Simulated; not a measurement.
# B2Br4Ce2, PBE +U: a self-consistent calculation at fixed positions

Program: an electronic-structure code (development build), plane waves with its own PAW datasets. The cell is a known structure type with other elements put in, at an estimated volume. It was generated, and needn't be a real material.

## Input

Lengths are in Å, energies in eV and positions fractional. Keys for the starting density, mixing and convergence are left out.

```yaml
crystal:
  lattice:
    - [4.484488, 0.0, 0.0]
    - [2.242244, -9.837177, 0.0]
    - [0.0, 0.0, -4.513561]
  atoms:
    - { symbol: B, position: [0.3203, 0.3594, 0.75] }
    - { symbol: B, position: [0.6797, 0.6406, 0.25] }
    - { symbol: Br, position: [0.75019, 0.49962, 0.75] }
    - { symbol: Br, position: [0.24981, 0.50038, 0.25] }
    - { symbol: Ce, position: [0.09897, 0.80206, 0.75] }
    - { symbol: Ce, position: [0.90103, 0.19794, 0.25] }
    - { symbol: Br, position: [0.45339, 0.09322, 0.75] }
    - { symbol: Br, position: [0.54661, 0.90678, 0.25] }
kpoints:
  mp_grid: { grid: [4, 2, 4], shift: [0.0, 0.5, 0.5] }
magnetization:
  spin_polarized: false
scf:
  occupations: { method: fermi_dirac }
hamiltonian:
  pseudopotentials: { kind: paw }
  xc: pbe
  hubbard:
    projectors: all-electron-ortho-atomic
    sites: [{ species: Br, l: p, u_eff: 1.31 }]
basis:
  ecutwfc: 420
```

## Result

- Free energy: -24589.3228 eV per cell, -3073.6653 eV per atom (its zero depends on the PAW datasets)
- Energy extrapolated to zero smearing: -24588.9098 eV per cell
- Valence electrons: 58
- k-points at the start of the run: 8
- Spin: not polarised

Electrons near each atom are the smooth valence density's integral over a sphere (radii in Å: B 1.15, Br 1.40, Ce 1.40). The spheres may overlap, only waves up to 11 Å⁻¹ are summed, and the values aren't ionic charges.

| Atom | Electrons |
|---|---|
| B 1 | 2.11 |
| B 2 | 2.11 |
| Br 3 | 6.07 |
| Br 4 | 6.07 |
| Ce 5 | 9.22 |
| Ce 6 | 9.22 |
| Br 7 | 6.15 |
| Br 8 | 6.15 |

Eigenvalues of the Hubbard occupation matrices (for one spin):

- Br 3 4p: 0.80 0.84 0.85
- Br 4 4p: 0.80 0.84 0.85
- Br 7 4p: 0.86 0.87 0.88
- Br 8 4p: 0.86 0.87 0.88

Long-wave Fourier components of the smooth valence density, as its integral over the cell times exp(-iG·r), in electrons:

| h k l | d, Å | Re | Im |
|---|---|---|---|
| 0 1 0 | 9.837 | 1.17 | 0.00 |
| 0 2 0 | 4.919 | 0.46 | 0.00 |
| 1 0 0 | 4.372 | 1.20 | 0.00 |
| 1 1 0 | 4.372 | 1.20 | 0.00 |
| 0 1 1 | 4.102 | -5.06 | 0.00 |
| 0 1 -1 | 4.102 | 5.06 | 0.00 |
| 1 2 0 | 3.702 | -5.27 | 0.00 |
| 1 -1 0 | 3.702 | -5.27 | 0.00 |
| 0 2 1 | 3.326 | -3.21 | 0.00 |
| 0 2 -1 | 3.326 | 3.21 | 0.00 |
| 0 3 0 | 3.279 | -14.0 | 0.00 |
| 1 0 1 | 3.140 | 3.69 | 0.00 |
| 1 0 -1 | 3.140 | -3.69 | 0.00 |
| 1 1 1 | 3.140 | -3.69 | 0.00 |

This state isn't known to be the ground state.
